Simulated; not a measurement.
# Sr4Mg8, PBE: a self-consistent calculation at fixed positions

Program: an electronic-structure code (development build), plane waves with its own PAW datasets. The cell matches entry 4311325 of the Crystallography Open Database, at 1.013 times its volume per atom.

## Input

Lengths are in Å, energies in eV and positions fractional. Keys for the starting density, mixing and convergence are left out.

```yaml
crystal:
  lattice:
    - [6.511926, 0.0, 0.0]
    - [-3.255963, 5.639498, 0.0]
    - [0.0, 0.0, 10.496737]
  atoms:
    - { symbol: Sr, position: [0.3333, 0.6667, 0.06071] }
    - { symbol: Sr, position: [0.6666, 0.3333, 0.56071] }
    - { symbol: Sr, position: [0.3333, 0.6667, 0.43929] }
    - { symbol: Sr, position: [0.6667, 0.3334, 0.93929] }
    - { symbol: Mg, position: [0.0, 0.0, 0.0] }
    - { symbol: Mg, position: [0.0, 0.0, 0.5] }
    - { symbol: Mg, position: [0.83317, 0.6663, 0.25] }
    - { symbol: Mg, position: [0.16687, 0.83317, 0.75] }
    - { symbol: Mg, position: [0.3337, 0.16687, 0.25] }
    - { symbol: Mg, position: [0.16683, 0.3337, 0.75] }
    - { symbol: Mg, position: [0.83313, 0.16683, 0.25] }
    - { symbol: Mg, position: [0.6663, 0.83313, 0.75] }
kpoints:
  mp_grid: { grid: [3, 3, 2], shift: [0.0, 0.0, 0.0] }
magnetization:
  spin_polarized: false
scf:
  occupations: { method: fermi_dirac }
  lower_state_search: "off"
hamiltonian:
  pseudopotentials: { kind: paw }
  xc: pbe
basis:
  ecutwfc: 420
```

## Result

- Free energy: -29568.8275 eV per cell, -2464.0690 eV per atom (its zero depends on the PAW datasets)
- Energy extrapolated to zero smearing: -29568.7024 eV per cell
- Valence electrons: 120
- k-points at the start of the run: 10
- Spin: not polarised

Electrons near each atom are the smooth valence density's integral over a sphere (radii in Å: Sr 1.40, Mg 1.40). The spheres may overlap, only waves up to 11 Å⁻¹ are summed, and the values aren't ionic charges.

| Atom | Electrons |
|---|---|
| Sr 1 | 8.00 |
| Sr 2 | 8.00 |
| Sr 3 | 8.00 |
| Sr 4 | 8.00 |
| Mg 5 | 8.82 |
| Mg 6 | 8.82 |
| Mg 7 | 8.82 |
| Mg 8 | 8.82 |
| Mg 9 | 8.82 |
| Mg 10 | 8.82 |
| Mg 11 | 8.82 |
| Mg 12 | 8.82 |

Long-wave Fourier components of the smooth valence density, as its integral over the cell times exp(-iG·r), in electrons:

| h k l | d, Å | Re | Im |
|---|---|---|---|
| 0 1 0 | 5.639 | 11.2 | 0.00 |
| 1 0 0 | 5.639 | 11.2 | 0.00 |
| 1 -1 0 | 5.639 | 11.2 | 0.00 |
| 0 0 2 | 5.248 | -13.5 | 0.00 |
| 0 1 1 | 4.968 | -5.73 | 0.00 |
| 0 1 -1 | 4.968 | 5.72 | 0.00 |
| 1 0 1 | 4.968 | 5.73 | 0.00 |
| 1 0 -1 | 4.968 | -5.72 | 0.00 |
| 1 -1 1 | 4.968 | -5.72 | 0.00 |
| 1 -1 -1 | 4.968 | 5.72 | 0.00 |
| 0 1 2 | 3.842 | -0.53 | 0.00 |
| 0 1 -2 | 3.842 | -0.53 | 0.00 |
| 1 0 2 | 3.842 | -0.53 | 0.00 |
| 1 0 -2 | 3.842 | -0.53 | 0.00 |

This state isn't known to be the ground state.
